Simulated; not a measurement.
# I2S2Gd2, PBE with spin-orbit coupling: a self-consistent calculation at fixed positions

Program: an electronic-structure code (development build), plane waves with its own PAW datasets. The cell is a known structure type with other elements put in, at an estimated volume. It was generated, and needn't be a real material.

## Input

Lengths are in Å, energies in eV and positions fractional. Keys for the starting density, mixing and convergence are left out.

```yaml
crystal:
  lattice:
    - [4.4414, 0.0, 0.0]
    - [0.0, 4.4414, 0.0]
    - [0.0, 0.0, 8.044729]
  atoms:
    - { symbol: I, position: [0.75, 0.25, 0.0] }
    - { symbol: I, position: [0.25, 0.75, 0.0] }
    - { symbol: S, position: [0.25, 0.25, 0.6448] }
    - { symbol: S, position: [0.75, 0.75, 0.3552] }
    - { symbol: Gd, position: [0.25, 0.25, 0.22861], spin: 7, spin_axis: [0.19132, 0.95745, -0.21605] }
    - { symbol: Gd, position: [0.75, 0.75, 0.77139], spin: 7, spin_axis: [0.19132, 0.95745, -0.21605] }
kpoints:
  mp_grid: { grid: [4, 4, 3], shift: [0.5, 0.5, 0.0] }
magnetization:
  noncollinear: true
  spin_orbit: true
scf:
  occupations: { method: fermi_dirac }
hamiltonian:
  pseudopotentials: { kind: paw_fr }
  xc: pbe
basis:
  ecutwfc: 420
```

## Result

- Free energy: -35525.3008 eV per cell, -5920.8835 eV per atom (its zero depends on the PAW datasets)
- Energy extrapolated to zero smearing: -35525.2807 eV per cell
- Valence electrons: 82
- k-points at the start of the run: 24
- Spin: spinor wavefunctions
- Total spin moment of the cell: about (9.3, 10.2, -0.2) μB

Electrons near each atom are the smooth valence density's integral over a sphere (radii in Å: I 1.40, S 1.32, Gd 1.40). The spheres may overlap, only waves up to 11 Å⁻¹ are summed, and the values aren't ionic charges. The spin moments are the program's own, under a smooth weight round each atom that overlaps its neighbours', so an atom can show some of a neighbour's spin and they needn't add up to the total.

| Atom | Electrons | Spin moment (x, y, z), μB |
|---|---|---|
| I 1 | 15.43 | 0.01, 0.01, 0.00 |
| I 2 | 15.43 | 0.01, 0.01, 0.00 |
| S 3 | 5.14 | -0.01, -0.01, 0.00 |
| S 4 | 5.14 | -0.01, -0.01, 0.00 |
| Gd 5 | 15.73 | 4.41, 4.85, -0.11 |
| Gd 6 | 15.73 | 4.41, 4.85, -0.11 |

Long-wave Fourier components of the smooth valence density, as the integral over the cell of the density times exp(-iG·r), in electrons:

| h k l | d, Å | Re | Im |
|---|---|---|---|
| 0 0 1 | 8.045 | 28.8 | 0.00 |
| 0 0 2 | 4.022 | -1.59 | 0.00 |
| 0 1 1 | 3.888 | -18.8 | 0.00 |
| 0 1 -1 | 3.888 | 18.8 | 0.00 |
| 1 0 1 | 3.888 | -18.8 | 0.00 |
| 1 0 -1 | 3.888 | 18.8 | 0.00 |
| 1 1 0 | 3.140 | -6.20 | 0.00 |
| 1 -1 0 | 3.140 | 6.20 | 0.00 |
| 0 1 2 | 2.981 | -10.8 | 0.00 |
| 0 1 -2 | 2.981 | 10.8 | 0.00 |
| 1 0 2 | 2.981 | -10.8 | 0.00 |
| 1 0 -2 | 2.981 | 10.8 | 0.00 |
| 1 1 1 | 2.925 | 20.1 | 0.00 |
| 1 1 -1 | 2.925 | 20.1 | 0.00 |

This state isn't known to be the ground state.
